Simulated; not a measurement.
# NdO6C3H3, PBE: a self-consistent calculation at fixed positions

Program: an electronic-structure code (development build), plane waves with its own PAW datasets. The cell is strained, with displaced atoms. It was generated, and needn't be a real material.

## Input

Lengths are in Å, energies in eV and positions fractional. Keys for the starting density, mixing and convergence are left out.

```yaml
crystal:
  lattice:
    - [5.247584, 3.016335, 1.332298]
    - [-5.263851, 3.033785, 1.356506]
    - [0.006978, -6.05513, 1.355711]
  atoms:
    - { symbol: Nd, position: [0.794412, 0.79774, 0.807873] }
    - { symbol: O, position: [0.239582, 0.227713, 0.486046] }
    - { symbol: O, position: [0.467964, 0.210604, 0.223919] }
    - { symbol: O, position: [0.206915, 0.451064, 0.199005] }
    - { symbol: O, position: [0.914478, 0.505389, 0.914611] }
    - { symbol: O, position: [0.893393, 0.900628, 0.490556] }
    - { symbol: O, position: [0.519153, 0.905726, 0.915828] }
    - { symbol: C, position: [0.200977, 0.650821, 0.199088] }
    - { symbol: C, position: [0.194361, 0.190063, 0.652087] }
    - { symbol: C, position: [0.636018, 0.173503, 0.179316] }
    - { symbol: H, position: [0.402927, 0.919031, 0.405735] }
    - { symbol: H, position: [0.405264, 0.415375, 0.919881] }
    - { symbol: H, position: [0.944548, 0.422176, 0.430326] }
kpoints:
  mp_grid: { grid: [5, 5, 5], shift: [0.5, 0.0, 0.5] }
magnetization:
  spin_polarized: false
scf:
  occupations: { method: fermi_dirac, width: 0.0291 }
  lower_state_search: "off"
hamiltonian:
  pseudopotentials: { kind: paw }
  xc: pbe
basis:
  ecutwfc: 420
```

## Result

- Free energy: -11536.5731 eV per cell, -887.4287 eV per atom (its zero depends on the PAW datasets)
- Energy extrapolated to zero smearing: -11536.5173 eV per cell
- Valence electrons: 65
- k-points at the start of the run: 63
- Spin: not polarised

Electrons near each atom are the smooth valence density's integral over a sphere (radii in Å: Nd 1.40, O 0.95, C 1.06, H 0.66). The spheres may overlap, only waves up to 11 Å⁻¹ are summed, and the values aren't ionic charges.

| Atom | Electrons |
|---|---|
| Nd 1 | 11.42 |
| O 2 | 5.99 |
| O 3 | 5.96 |
| O 4 | 5.98 |
| O 5 | 5.92 |
| O 6 | 5.89 |
| O 7 | 5.98 |
| C 8 | 5.58 |
| C 9 | 5.52 |
| C 10 | 5.48 |
| H 11 | 1.01 |
| H 12 | 1.01 |
| H 13 | 0.83 |

Long-wave Fourier components of the smooth valence density, as the integral over the cell of the density times exp(-iG·r), in electrons:

| h k l | d, Å | Re | Im |
|---|---|---|---|
| 1 -1 0 | 5.256 | 8.80 | 0.92 |
| 0 1 -1 | 5.253 | 7.92 | 1.49 |
| 1 0 -1 | 5.238 | 9.05 | 0.71 |
| 0 1 0 | 3.700 | 2.68 | -0.54 |
| 0 0 1 | 3.698 | 3.67 | -0.68 |
| 1 0 0 | 3.688 | 1.74 | -0.13 |
| 1 -2 1 | 3.037 | -7.41 | -1.38 |
| 1 -1 -1 | 3.028 | -13.2 | -7.17 |
| 2 -1 -1 | 3.028 | -6.44 | 1.98 |
| 1 1 -2 | 3.027 | -6.40 | -1.05 |
| 1 -1 1 | 3.020 | -13.9 | 9.77 |
| 1 1 -1 | 3.016 | -14.2 | 7.16 |
| 2 -2 0 | 2.628 | 14.4 | 0.01 |
| 1 -2 0 | 2.627 | 11.8 | -0.94 |

This state isn't known to be the ground state. Spin polarisation was switched off, and a magnetic state may lie much lower.
